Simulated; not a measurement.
# Sr12S11, r2SCAN: a self-consistent calculation at fixed positions

Program: an electronic-structure code (development build), plane waves with its own PAW datasets. The cell is a crystal's, with a point defect. It was generated, and needn't be a real material.

## Input

Lengths are in Å, energies in eV and positions fractional. Keys for the starting density, mixing and convergence are left out.

```yaml
crystal:
  lattice:
    - [0.0, 6.02693889, 6.02693889]
    - [6.02693889, 0.0, 6.02693889]
    - [9.04040833, 9.04040833, 0.0]
  atoms:
    - { symbol: Sr, position: [0.0, 0.0, 0.0] }
    - { symbol: Sr, position: [0.0, 0.0, 0.333333333] }
    - { symbol: Sr, position: [0.0, 0.0, 0.666666667], spin: 0.1667 }
    - { symbol: Sr, position: [0.0, 0.5, 0.0], spin: 0.1667 }
    - { symbol: Sr, position: [0.0, 0.5, 0.333333333] }
    - { symbol: Sr, position: [0.0, 0.5, 0.666666667], spin: 0.1667 }
    - { symbol: Sr, position: [0.5, 0.0, 0.0], spin: 0.1667 }
    - { symbol: Sr, position: [0.5, 0.0, 0.333333333] }
    - { symbol: Sr, position: [0.5, 0.0, 0.666666667], spin: 0.1667 }
    - { symbol: Sr, position: [0.5, 0.5, 0.0], spin: 0.1667 }
    - { symbol: Sr, position: [0.5, 0.5, 0.333333333] }
    - { symbol: Sr, position: [0.5, 0.5, 0.666666667] }
    - { symbol: S, position: [0.25, 0.25, 0.166666667] }
    - { symbol: S, position: [0.25, 0.25, 0.5] }
    - { symbol: S, position: [0.25, 0.25, 0.833333333] }
    - { symbol: S, position: [0.25, 0.75, 0.166666667] }
    - { symbol: S, position: [0.25, 0.75, 0.5] }
    - { symbol: S, position: [0.25, 0.75, 0.833333333] }
    - { symbol: S, position: [0.75, 0.25, 0.166666667] }
    - { symbol: S, position: [0.75, 0.25, 0.5] }
    - { symbol: S, position: [0.75, 0.25, 0.833333333] }
    - { symbol: S, position: [0.75, 0.75, 0.166666667] }
    - { symbol: S, position: [0.75, 0.75, 0.5] }
kpoints:
  mp_grid: { grid: [3, 3, 2], shift: [0.5, 0.5, 0.5] }
magnetization:
  spin_polarized: true
scf:
  occupations: { method: fermi_dirac, width: 0.0105 }
hamiltonian:
  pseudopotentials: { kind: paw }
  xc: r2scan
basis:
  ecutwfc: 500
total_charge: 1
```

## Result

- Free energy: -52686.9963 eV per cell, -2290.7390 eV per atom (its zero depends on the PAW datasets)
- Energy extrapolated to zero smearing: -52686.9963 eV per cell
- Valence electrons: 185
- k-points at the start of the run: 6
- Spin: collinear
- Total spin moment of the cell: about 1.0 μB

Electrons near each atom are the smooth valence density's integral over a sphere (radii in Å: Sr 1.40, S 1.32). The spheres may overlap, only waves up to 11 Å⁻¹ are summed, and the values aren't ionic charges. The spin moments are the program's own, from other spheres that don't overlap.

| Atom | Electrons | Spin moment, μB |
|---|---|---|
| Sr 1 | 8.01 | 0.00 |
| Sr 2 | 8.01 | 0.00 |
| Sr 3 | 8.00 | 0.02 |
| Sr 4 | 8.00 | 0.02 |
| Sr 5 | 8.01 | 0.00 |
| Sr 6 | 8.00 | 0.02 |
| Sr 7 | 8.00 | 0.02 |
| Sr 8 | 8.01 | 0.00 |
| Sr 9 | 8.00 | 0.02 |
| Sr 10 | 8.00 | 0.02 |
| Sr 11 | 8.01 | 0.00 |
| Sr 12 | 8.01 | 0.00 |
| S 13 | 5.37 | 0.01 |
| S 14 | 5.37 | 0.01 |
| S 15 | 5.38 | 0.01 |
| S 16 | 5.38 | 0.01 |
| S 17 | 5.38 | 0.01 |
| S 18 | 5.38 | 0.01 |
| S 19 | 5.38 | 0.01 |
| S 20 | 5.38 | 0.01 |
| S 21 | 5.38 | 0.01 |
| S 22 | 5.38 | 0.01 |
| S 23 | 5.38 | 0.01 |

Long-wave Fourier components of the smooth valence density, as its integral over the cell times exp(-iG·r), in electrons:

| h k l | d, Å | Re | Im |
|---|---|---|---|
| 0 0 1 | 10.439 | -2.93 | -5.07 |
| 1 1 1 | 7.381 | 2.75 | 4.77 |
| 0 1 0 | 6.959 | 0.00 | -5.43 |
| 1 0 0 | 6.959 | 0.00 | -5.43 |
| 0 1 1 | 6.959 | 4.71 | -2.72 |
| 1 0 1 | 6.959 | 4.71 | -2.72 |
| 1 1 0 | 6.027 | 5.23 | 0.00 |
| 1 1 2 | 6.027 | -2.59 | 4.48 |
| 0 0 2 | 5.220 | 2.46 | -4.25 |
| 0 1 -1 | 5.064 | -4.10 | -2.37 |
| 1 0 -1 | 5.064 | -4.10 | -2.37 |
| 0 1 2 | 5.064 | 4.18 | 2.41 |
| 1 0 2 | 5.064 | 4.18 | 2.41 |
| 1 -1 0 | 4.262 | -4.16 | 0.00 |

This state isn't known to be the ground state.
